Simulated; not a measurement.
# P2Hg4, ωPBEh: a self-consistent calculation at fixed positions

Program: an electronic-structure code (development build), plane waves with its own PAW datasets. The cell is a known structure type with other elements put in, at an estimated volume. It was generated, and needn't be a real material.

## Input

Lengths are in Å, energies in eV and positions fractional. Keys for the starting density, mixing and convergence are left out.

```yaml
crystal:
  lattice:
    - [0.0, 5.126446, 5.126446]
    - [5.126446, 0.0, 5.126446]
    - [5.126446, 5.126446, 0.0]
  atoms:
    - { symbol: P, position: [0.0, 0.0, 0.0] }
    - { symbol: P, position: [0.25, 0.25, 0.25] }
    - { symbol: Hg, position: [0.125, 0.125, 0.125] }
    - { symbol: Hg, position: [0.625, 0.125, 0.125] }
    - { symbol: Hg, position: [0.125, 0.125, 0.625] }
    - { symbol: Hg, position: [0.125, 0.625, 0.125] }
kpoints:
  mp_grid: { grid: [2, 2, 2], shift: [0, 0, 0] }
magnetization:
  spin_polarized: false
scf:
  occupations: { method: cold, width: 0.0319 }
hamiltonian:
  pseudopotentials: { kind: paw }
  xc: wpbeh
basis:
  ecutwfc: 420
```

## Result

The hybrid ran on the mesh above. Its free energy and density were then corrected to a 3×3×3 mesh, by adding the change that a PBE run showed between the two meshes.

- Free energy: -56727.9958 eV per cell, -9454.6660 eV per atom (its zero depends on the PAW datasets)
- Valence electrons: 90
- k-points at the start of the run: 3
- Spin: not polarised

Electrons near each atom are the smooth valence density's integral over a sphere (radii in Å: P 1.39, Hg 1.40). The spheres may overlap, only waves up to 11 Å⁻¹ are summed, and the values aren't ionic charges.

| Atom | Electrons |
|---|---|
| P 1 | 5.66 |
| P 2 | 5.66 |
| Hg 3 | 18.93 |
| Hg 4 | 18.93 |
| Hg 5 | 18.93 |
| Hg 6 | 18.93 |

Long-wave Fourier components of the smooth valence density, as its integral over the cell times exp(-iG·r), in electrons:

| h k l | d, Å | Re | Im |
|---|---|---|---|
| 0 0 1 | 5.920 | 28.5 | -28.5 |
| 0 1 0 | 5.920 | 28.5 | -28.5 |
| 1 0 0 | 5.920 | 28.5 | -28.5 |
| 1 1 1 | 5.920 | 28.5 | 28.5 |
| 0 1 -1 | 3.625 | 5.06 | 0.00 |
| 1 0 -1 | 3.625 | 5.06 | 0.00 |
| 1 1 2 | 3.625 | 5.06 | 0.00 |
| 1 2 1 | 3.625 | 5.06 | 0.00 |
| 1 -1 0 | 3.625 | 5.06 | 0.00 |
| 2 1 1 | 3.625 | 5.06 | 0.00 |
| 0 1 2 | 3.091 | -16.2 | -16.2 |
| 0 2 1 | 3.091 | -16.2 | -16.2 |
| 1 0 2 | 3.091 | -16.2 | -16.2 |
| 1 1 -1 | 3.091 | -16.2 | 16.2 |

This state isn't known to be the ground state.
